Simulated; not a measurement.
# Ce8Hf4, PBE +U: a self-consistent calculation at fixed positions

Program: an electronic-structure code (development build), plane waves with its own PAW datasets. The cell is a known structure type with other elements put in, at an estimated volume. It was generated, and needn't be a real material.

## Input

Lengths are in Å, energies in eV and positions fractional. Keys for the starting density, mixing and convergence are left out.

```yaml
crystal:
  lattice:
    - [4.49541786, 4.49541786, 8.99083572]
    - [8.99083572, 4.49541786, 4.49541786]
    - [4.49541786, 8.99083572, 4.49541786]
  atoms:
    - { symbol: Ce, position: [0.3125, 0.3125, 0.3125], spin: 1.0 }
    - { symbol: Ce, position: [0.8125, 0.8125, 0.8125], spin: 1.0 }
    - { symbol: Ce, position: [0.0625, 0.5625, 0.0625], spin: 1.0 }
    - { symbol: Ce, position: [0.5625, 0.0625, 0.5625], spin: 1.0 }
    - { symbol: Ce, position: [0.0625, 0.5625, 0.5625], spin: 1.0 }
    - { symbol: Ce, position: [0.5625, 0.0625, 0.0625], spin: 1.0 }
    - { symbol: Ce, position: [0.0625, 0.0625, 0.5625], spin: 1.0 }
    - { symbol: Ce, position: [0.5625, 0.5625, 0.0625], spin: 1.0 }
    - { symbol: Hf, position: [0.0, 0.0, 0.0] }
    - { symbol: Hf, position: [0.5, 0.5, 0.5] }
    - { symbol: Hf, position: [0.125, 0.125, 0.125] }
    - { symbol: Hf, position: [0.625, 0.625, 0.625] }
kpoints:
  mp_grid: { grid: [4, 4, 4], shift: [0.0, 0.0, 0.0] }
magnetization:
  spin_polarized: true
scf:
  occupations: { method: fermi_dirac, width: 0.0208 }
hamiltonian:
  pseudopotentials: { kind: paw }
  xc: pbe
  hubbard:
    projectors: all-electron-ortho-atomic
    sites: [{ species: Ce, l: f, u_eff: 2.41 }]
basis:
  ecutwfc: 420
```

## Result

- Free energy: -115477.8251 eV per cell, -9623.1521 eV per atom (its zero depends on the PAW datasets)
- Energy extrapolated to zero smearing: -115477.8125 eV per cell
- Valence electrons: 200
- k-points at the start of the run: 36 (the crystal's symmetry wasn't imposed)
- Spin: collinear
- Total spin moment of the cell: about 11.5 μB

Electrons near each atom are the smooth valence density's integral over a sphere (radii in Å: Ce 1.40, Hf 1.40). The spheres may overlap, only waves up to 11 Å⁻¹ are summed, and the values aren't ionic charges. The spin moments are the program's own, from other spheres that don't overlap.

| Atom | Electrons | Spin moment, μB |
|---|---|---|
| Ce 1 | 9.57 | 1.12 |
| Ce 2 | 9.57 | 1.12 |
| Ce 3 | 9.57 | 1.13 |
| Ce 4 | 9.57 | 1.13 |
| Ce 5 | 9.57 | 1.13 |
| Ce 6 | 9.57 | 1.13 |
| Ce 7 | 9.57 | 1.13 |
| Ce 8 | 9.57 | 1.13 |
| Hf 9 | 23.60 | 0.14 |
| Hf 10 | 23.60 | 0.14 |
| Hf 11 | 23.60 | 0.14 |
| Hf 12 | 23.60 | 0.14 |

Long-wave Fourier components of the smooth valence density, as its integral over the cell times exp(-iG·r), in electrons:

| h k l | d, Å | Re | Im |
|---|---|---|---|
| 1 0 1 | 5.191 | 20.4 | -20.4 |
| 1 1 0 | 5.191 | 20.5 | -20.5 |
| 0 1 1 | 5.191 | 20.5 | -20.5 |
| 2 2 2 | 5.191 | 20.4 | 20.4 |
| 0 1 -1 | 3.179 | 71.8 | 0.00 |
| 1 0 -1 | 3.179 | 71.8 | 0.00 |
| 1 -1 0 | 3.179 | 71.8 | 0.00 |
| 3 2 3 | 3.179 | 71.8 | 0.00 |
| 3 3 2 | 3.179 | 71.8 | 0.00 |
| 2 3 3 | 3.179 | 71.8 | 0.00 |
| 2 1 3 | 2.711 | 42.6 | 42.6 |
| 3 4 3 | 2.711 | 42.6 | -42.6 |
| 0 0 2 | 2.711 | 42.6 | -42.6 |
| 0 2 0 | 2.711 | 42.6 | -42.6 |

This state isn't known to be the ground state. An open f shell has many self-consistent states, and a run often ends in a higher one.
